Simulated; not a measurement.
# BPd3, a composed functional: a self-consistent calculation at fixed positions

Program: an electronic-structure code (development build), plane waves with its own PAW datasets. The cell is a crystal's, with a point defect. It was generated, and needn't be a real material.

## Input

Lengths are in Å, energies in eV and positions fractional. Keys for the starting density, mixing and convergence are left out.

```yaml
crystal:
  lattice:
    - [4.183983, -0.002854, 0.00255]
    - [-0.002854, 4.267001, -0.04003]
    - [0.00255, -0.04003, 4.232471]
  atoms:
    - { symbol: B, position: [0.479297, 0.508434, 0.493848] }
    - { symbol: Pd, position: [0.99423, 0.463946, 0.4562] }
    - { symbol: Pd, position: [0.543422, 0.001118, 0.49107] }
    - { symbol: Pd, position: [0.480725, 0.434941, 0.972049] }
kpoints:
  mp_grid: { grid: [4, 4, 4], shift: [0.0, 0.0, 0.0] }
magnetization:
  spin_polarized: false
scf:
  occupations: { method: fermi_dirac, width: 0.1079 }
  lower_state_search: "off"
hamiltonian:
  pseudopotentials: { kind: paw }
  xc: { exchange: { slater: 0.66, rpbe: 0.34 }, correlation: pbe }
basis:
  ecutwfc: 420
```

## Result

- Free energy: -20717.9083 eV per cell, -5179.4771 eV per atom (its zero depends on the PAW datasets)
- Energy extrapolated to zero smearing: -20717.8520 eV per cell
- Valence electrons: 57
- k-points at the start of the run: 36
- Spin: not polarised

Electrons near each atom are the smooth valence density's integral over a sphere (radii in Å: B 1.15, Pd 1.40). The spheres may overlap, only waves up to 11 Å⁻¹ are summed, and the values aren't ionic charges.

| Atom | Electrons |
|---|---|
| B 1 | 3.16 |
| Pd 2 | 17.27 |
| Pd 3 | 17.23 |
| Pd 4 | 17.24 |

Long-wave Fourier components of the smooth valence density, as its integral over the cell times exp(-iG·r), in electrons:

| h k l | d, Å | Re | Im |
|---|---|---|---|
| 0 1 0 | 4.266 | -14.7 | -8.86 |
| 0 0 1 | 4.232 | -15.8 | -2.22 |
| 1 0 0 | 4.184 | -15.4 | 2.35 |
| 0 1 -1 | 3.033 | -10.0 | -2.59 |
| 1 -1 0 | 2.989 | -10.1 | 2.15 |
| 1 1 0 | 2.985 | -10.9 | 6.12 |
| 1 0 1 | 2.977 | -9.41 | -9.12 |
| 0 1 1 | 2.977 | -9.67 | -1.39 |
| 1 0 -1 | 2.974 | -10.4 | -0.21 |
| 1 -1 1 | 2.458 | 27.7 | -2.43 |
| 1 1 -1 | 2.454 | 26.8 | -0.02 |
| 1 -1 -1 | 2.426 | 25.1 | -11.6 |
| 1 1 1 | 2.425 | 23.8 | 8.80 |
| 0 2 0 | 2.133 | 21.5 | 9.24 |

This state isn't known to be the ground state.
